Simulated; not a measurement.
# Ti2As2Te2, a composed functional: a self-consistent calculation at fixed positions

Program: an electronic-structure code (development build), plane waves with its own PAW datasets. The cell matches entry 4313611 of the Crystallography Open Database, at 1.047 times its volume per atom.

## Input

Lengths are in Å, energies in eV and positions fractional. Keys for the starting density, mixing and convergence are left out.

```yaml
crystal:
  lattice:
    - [0.0, 5.329582, 0.0]
    - [3.627783, 0.0, 0.0]
    - [1.813891, 2.664791, -6.495082]
  atoms:
    - { symbol: Ti, position: [0.11847, 0.61847, 0.76306] }
    - { symbol: Ti, position: [0.88153, 0.38153, 0.23694] }
    - { symbol: As, position: [0.25672, 0.0, 0.0] }
    - { symbol: As, position: [0.74328, 0.0, 0.0] }
    - { symbol: Te, position: [0.29073, 0.29073, 0.41854] }
    - { symbol: Te, position: [0.70927, 0.70927, 0.58146] }
kpoints:
  mp_grid: { grid: [4, 5, 3], shift: [0.5, 0.0, 0.5] }
magnetization:
  spin_polarized: false
scf:
  occupations: { method: fermi_dirac }
  lower_state_search: "off"
hamiltonian:
  pseudopotentials: { kind: paw }
  xc: { exchange: r2scan, correlation: pbesol }
basis:
  ecutwfc: 500
```

## Result

- Free energy: -28769.5023 eV per cell, -4794.9171 eV per atom (its zero depends on the PAW datasets)
- Energy extrapolated to zero smearing: -28769.4837 eV per cell
- Valence electrons: 86
- k-points at the start of the run: 30
- Spin: not polarised

Electrons near each atom are the smooth valence density's integral over a sphere (radii in Å: Ti 1.40, As 1.40, Te 1.40). The spheres may overlap, only waves up to 11 Å⁻¹ are summed, and the values aren't ionic charges.

| Atom | Electrons |
|---|---|
| Ti 1 | 10.76 |
| Ti 2 | 10.76 |
| As 3 | 14.16 |
| As 4 | 14.16 |
| Te 5 | 14.20 |
| Te 6 | 14.20 |

Long-wave Fourier components of the smooth valence density, as its integral over the cell times exp(-iG·r), in electrons:

| h k l | d, Å | Re | Im |
|---|---|---|---|
| 0 0 1 | 6.495 | 4.46 | 0.00 |
| 1 0 0 | 4.931 | 6.70 | 0.00 |
| 1 0 1 | 4.931 | 6.70 | 0.00 |
| 0 1 0 | 3.494 | 4.73 | 0.00 |
| 0 1 1 | 3.494 | 4.74 | 0.00 |
| 1 0 2 | 3.361 | 3.76 | 0.00 |
| 1 0 -1 | 3.361 | 3.76 | 0.00 |
| 0 0 2 | 3.248 | 16.4 | 0.00 |
| 1 -1 0 | 2.999 | 3.51 | 0.00 |
| 1 1 1 | 2.999 | 3.51 | 0.00 |
| 0 1 2 | 2.781 | 39.5 | 0.00 |
| 0 1 -1 | 2.781 | 39.5 | 0.00 |
| 1 1 0 | 2.723 | -16.8 | 0.00 |
| 1 1 2 | 2.723 | -16.8 | 0.00 |

This state isn't known to be the ground state.
